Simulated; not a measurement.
# NdAu, PBE: a self-consistent calculation at fixed positions

Program: an electronic-structure code (development build), plane waves with its own PAW datasets. The cell matches entry 1510256 of the Crystallography Open Database, at 1.045 times its volume per atom.

## Input

Lengths are in Å, energies in eV and positions fractional. Keys for the starting density, mixing and convergence are left out.

```yaml
crystal:
  lattice:
    - [3.712764, 0.0, 0.0]
    - [0.0, 3.712764, 0.0]
    - [0.0, 0.0, 3.712764]
  atoms:
    - { symbol: Nd, position: [0.5, 0.5, 0.5] }
    - { symbol: Au, position: [0.0, 0.0, 0.0] }
kpoints:
  mp_grid: { grid: [5, 5, 5], shift: [0.5, 0.5, 0.5] }
magnetization:
  spin_polarized: false
scf:
  occupations: { method: fermi_dirac }
  lower_state_search: "off"
hamiltonian:
  pseudopotentials: { kind: paw }
  xc: pbe
basis:
  ecutwfc: 420
```

## Result

- Free energy: -20480.2086 eV per cell, -10240.1043 eV per atom (its zero depends on the PAW datasets)
- Energy extrapolated to zero smearing: -20479.8942 eV per cell
- Valence electrons: 33
- k-points at the start of the run: 10
- Spin: not polarised

Electrons near each atom are the smooth valence density's integral over a sphere (radii in Å: Nd 1.40, Au 1.40). The spheres may overlap, only waves up to 11 Å⁻¹ are summed, and the values aren't ionic charges.

| Atom | Electrons |
|---|---|
| Nd 1 | 11.51 |
| Au 2 | 17.85 |

Long-wave Fourier components of the smooth valence density, as its integral over the cell times exp(-iG·r), in electrons:

| h k l | d, Å | Re | Im |
|---|---|---|---|
| 0 0 1 | 3.713 | 5.56 | 0.00 |
| 0 1 0 | 3.713 | 5.56 | 0.00 |
| 1 0 0 | 3.713 | 5.56 | 0.00 |
| 0 1 1 | 2.625 | 15.7 | 0.00 |
| 0 1 -1 | 2.625 | 15.7 | 0.00 |
| 1 0 1 | 2.625 | 15.7 | 0.00 |
| 1 0 -1 | 2.625 | 15.7 | 0.00 |
| 1 1 0 | 2.625 | 15.7 | 0.00 |
| 1 -1 0 | 2.625 | 15.7 | 0.00 |
| 1 1 1 | 2.144 | 3.93 | 0.00 |
| 1 1 -1 | 2.144 | 3.93 | 0.00 |
| 1 -1 1 | 2.144 | 3.93 | 0.00 |
| 1 -1 -1 | 2.144 | 3.93 | 0.00 |
| 0 0 2 | 1.856 | 8.68 | 0.00 |

This state isn't known to be the ground state.
